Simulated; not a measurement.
# Ge2ThRu2, PBE: a self-consistent calculation at fixed positions

Program: an electronic-structure code (development build), plane waves with its own PAW datasets. The cell matches entry 1539361 of the Crystallography Open Database, at 0.988 times its volume per atom.

## Input

Lengths are in Å, energies in eV and positions fractional. Keys for the starting density, mixing and convergence are left out.

```yaml
crystal:
  lattice:
    - [0.0, 4.247112, 0.0]
    - [4.247112, 0.0, 0.0]
    - [2.123556, 2.123556, -4.951312]
  atoms:
    - { symbol: Ge, position: [0.375, 0.375, 0.25] }
    - { symbol: Ge, position: [0.625, 0.625, 0.75] }
    - { symbol: Th, position: [0.0, 0.0, 0.0] }
    - { symbol: Ru, position: [0.75, 0.25, 0.5] }
    - { symbol: Ru, position: [0.25, 0.75, 0.5] }
kpoints:
  mp_grid: { grid: [5, 5, 4], shift: [0.0, 0.0, 0.5] }
magnetization:
  spin_polarized: false
scf:
  occupations: { method: fermi_dirac }
  lower_state_search: "off"
hamiltonian:
  pseudopotentials: { kind: paw }
  xc: pbe
basis:
  ecutwfc: 420
```

## Result

- Free energy: -33584.3603 eV per cell, -6716.8721 eV per atom (its zero depends on the PAW datasets)
- Energy extrapolated to zero smearing: -33584.3172 eV per cell
- Valence electrons: 72
- k-points at the start of the run: 30
- Spin: not polarised

Electrons near each atom are the smooth valence density's integral over a sphere (radii in Å: Ge 1.40, Th 1.40, Ru 1.40). The spheres may overlap, only waves up to 11 Å⁻¹ are summed, and the values aren't ionic charges.

| Atom | Electrons |
|---|---|
| Ge 1 | 13.57 |
| Ge 2 | 13.57 |
| Th 3 | 8.50 |
| Ru 4 | 15.41 |
| Ru 5 | 15.41 |

Long-wave Fourier components of the smooth valence density, as its integral over the cell times exp(-iG·r), in electrons:

| h k l | d, Å | Re | Im |
|---|---|---|---|
| 0 0 1 | 4.951 | -18.8 | 0.00 |
| 0 1 0 | 3.903 | -9.68 | 0.00 |
| 0 1 1 | 3.903 | -9.68 | 0.00 |
| 1 0 0 | 3.903 | -9.68 | 0.00 |
| 1 0 1 | 3.903 | -9.68 | 0.00 |
| 1 1 1 | 3.003 | 3.73 | 0.00 |
| 1 -1 0 | 3.003 | 3.73 | 0.00 |
| 0 1 2 | 2.606 | 15.3 | 0.00 |
| 0 1 -1 | 2.606 | 15.3 | 0.00 |
| 1 0 2 | 2.606 | 15.3 | 0.00 |
| 1 0 -1 | 2.606 | 15.3 | 0.00 |
| 1 1 0 | 2.568 | 19.0 | 0.00 |
| 1 1 2 | 2.568 | 19.0 | 0.00 |
| 1 -1 1 | 2.568 | 19.0 | 0.00 |

This state isn't known to be the ground state.
